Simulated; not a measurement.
# Mn2Co4O8, r2SCAN: a self-consistent calculation at fixed positions

Program: an electronic-structure code (development build), plane waves with its own PAW datasets. The cell is a known structure type with other elements put in, at an estimated volume. It was generated, and needn't be a real material.

## Input

Lengths are in Å, energies in eV and positions fractional. Keys for the starting density, mixing and convergence are left out.

```yaml
crystal:
  lattice:
    - [0.0, 4.190301, 4.190301]
    - [4.190301, 0.0, 4.190301]
    - [4.190301, 4.190301, 0.0]
  atoms:
    - { symbol: Mn, position: [0.0, 0.0, 0.0] }
    - { symbol: Mn, position: [0.25, 0.25, 0.25] }
    - { symbol: Co, position: [0.625, 0.625, 0.625] }
    - { symbol: Co, position: [0.125, 0.625, 0.625] }
    - { symbol: Co, position: [0.625, 0.625, 0.125] }
    - { symbol: Co, position: [0.625, 0.125, 0.625] }
    - { symbol: O, position: [0.375, 0.375, 0.375] }
    - { symbol: O, position: [0.375, 0.875, 0.875] }
    - { symbol: O, position: [0.375, 0.375, 0.875] }
    - { symbol: O, position: [0.875, 0.375, 0.875] }
    - { symbol: O, position: [0.875, 0.375, 0.375] }
    - { symbol: O, position: [0.875, 0.875, 0.875] }
    - { symbol: O, position: [0.375, 0.875, 0.375] }
    - { symbol: O, position: [0.875, 0.875, 0.375] }
kpoints:
  mp_grid: { grid: [4, 4, 4], shift: [0.0, 0.0, 0.0] }
magnetization:
  spin_polarized: false
scf:
  occupations: { method: fermi_dirac }
  lower_state_search: "off"
hamiltonian:
  pseudopotentials: { kind: paw }
  xc: r2scan
basis:
  ecutwfc: 500
```

## Result

- Free energy: -32876.1848 eV per cell, -2348.2989 eV per atom (its zero depends on the PAW datasets)
- Energy extrapolated to zero smearing: -32875.9999 eV per cell
- Valence electrons: 146
- k-points at the start of the run: 8
- Spin: not polarised

Electrons near each atom are the smooth valence density's integral over a sphere (radii in Å: Mn 1.40, Co 1.39, O 0.95). The spheres may overlap, only waves up to 11 Å⁻¹ are summed, and the values aren't ionic charges.

| Atom | Electrons |
|---|---|
| Mn 1 | 15.74 |
| Mn 2 | 15.74 |
| Co 3 | 16.59 |
| Co 4 | 16.59 |
| Co 5 | 16.59 |
| Co 6 | 16.59 |
| O 7 | 5.68 |
| O 8 | 5.68 |
| O 9 | 5.68 |
| O 10 | 5.68 |
| O 11 | 5.68 |
| O 12 | 5.68 |
| O 13 | 5.68 |
| O 14 | 5.68 |

Long-wave Fourier components of the smooth valence density, as its integral over the cell times exp(-iG·r), in electrons:

| h k l | d, Å | Re | Im |
|---|---|---|---|
| 0 0 1 | 4.838 | -8.32 | 8.32 |
| 0 1 0 | 4.838 | -8.32 | 8.32 |
| 1 0 0 | 4.838 | -8.32 | 8.32 |
| 1 1 1 | 4.838 | -8.32 | -8.32 |
| 0 1 -1 | 2.963 | 20.3 | 0.00 |
| 1 0 -1 | 2.963 | 20.3 | 0.00 |
| 1 1 2 | 2.963 | 20.3 | 0.00 |
| 1 2 1 | 2.963 | 20.3 | 0.00 |
| 1 -1 0 | 2.963 | 20.3 | 0.00 |
| 2 1 1 | 2.963 | 20.3 | 0.00 |
| 0 1 2 | 2.527 | 25.3 | 25.3 |
| 0 2 1 | 2.527 | 25.3 | 25.3 |
| 1 0 2 | 2.527 | 25.3 | 25.3 |
| 1 1 -1 | 2.527 | 25.3 | -25.3 |

This state isn't known to be the ground state.
